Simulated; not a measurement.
# Os2Si2La, r2SCAN: a self-consistent calculation at fixed positions

Program: an electronic-structure code (development build), plane waves with its own PAW datasets. The cell is strained, with displaced atoms. It was generated, and needn't be a real material.

## Input

Lengths are in Å, energies in eV and positions fractional. Keys for the starting density, mixing and convergence are left out.

```yaml
crystal:
  lattice:
    - [0.02786, 4.193296, -0.027661]
    - [4.069655, 0.02786, -0.004351]
    - [2.05397, 2.143712, -5.020553]
  atoms:
    - { symbol: Os, position: [0.730899, 0.249007, 0.540984] }
    - { symbol: Os, position: [0.251936, 0.738149, 0.515112] }
    - { symbol: Si, position: [0.415466, 0.466904, 0.218697] }
    - { symbol: Si, position: [0.654707, 0.610438, 0.727938] }
    - { symbol: La, position: [0.977868, 0.95174, 0.0088] }
kpoints:
  mp_grid: { grid: [5, 5, 4], shift: [0.0, 0.5, 0.0] }
magnetization:
  spin_polarized: false
scf:
  occupations: { method: fermi_dirac }
  lower_state_search: "off"
hamiltonian:
  pseudopotentials: { kind: paw }
  xc: r2scan
basis:
  ecutwfc: 500
```

## Result

- Free energy: -30339.2837 eV per cell, -6067.8567 eV per atom (its zero depends on the PAW datasets)
- Energy extrapolated to zero smearing: -30339.2296 eV per cell
- Valence electrons: 51
- k-points at the start of the run: 51
- Spin: not polarised

Electrons near each atom are the smooth valence density's integral over a sphere (radii in Å: Os 1.40, Si 1.40, La 1.40). The spheres may overlap, only waves up to 11 Å⁻¹ are summed, and the values aren't ionic charges.

| Atom | Electrons |
|---|---|
| Os 1 | 15.25 |
| Os 2 | 15.20 |
| Si 3 | 3.88 |
| Si 4 | 4.74 |
| La 5 | 8.37 |

Long-wave Fourier components of the smooth valence density, as its integral over the cell times exp(-iG·r), in electrons:

| h k l | d, Å | Re | Im |
|---|---|---|---|
| 0 0 1 | 5.004 | -18.0 | 4.20 |
| 1 0 1 | 3.885 | 2.75 | 0.68 |
| 1 0 0 | 3.849 | 1.52 | 1.36 |
| 0 1 1 | 3.772 | 6.41 | 1.16 |
| 0 1 0 | 3.767 | 1.41 | 2.46 |
| 1 1 1 | 2.940 | -12.4 | 2.34 |
| 1 -1 0 | 2.901 | -11.9 | -0.85 |
| 1 0 2 | 2.627 | 5.55 | -0.25 |
| 1 0 -1 | 2.594 | 5.99 | 0.77 |
| 0 1 2 | 2.583 | 1.15 | 1.61 |
| 0 1 -1 | 2.578 | 2.56 | 0.71 |
| 1 1 2 | 2.547 | 16.7 | -2.81 |
| 1 1 0 | 2.523 | 17.7 | 2.35 |
| 1 -1 1 | 2.518 | 17.7 | -2.91 |

This state isn't known to be the ground state.
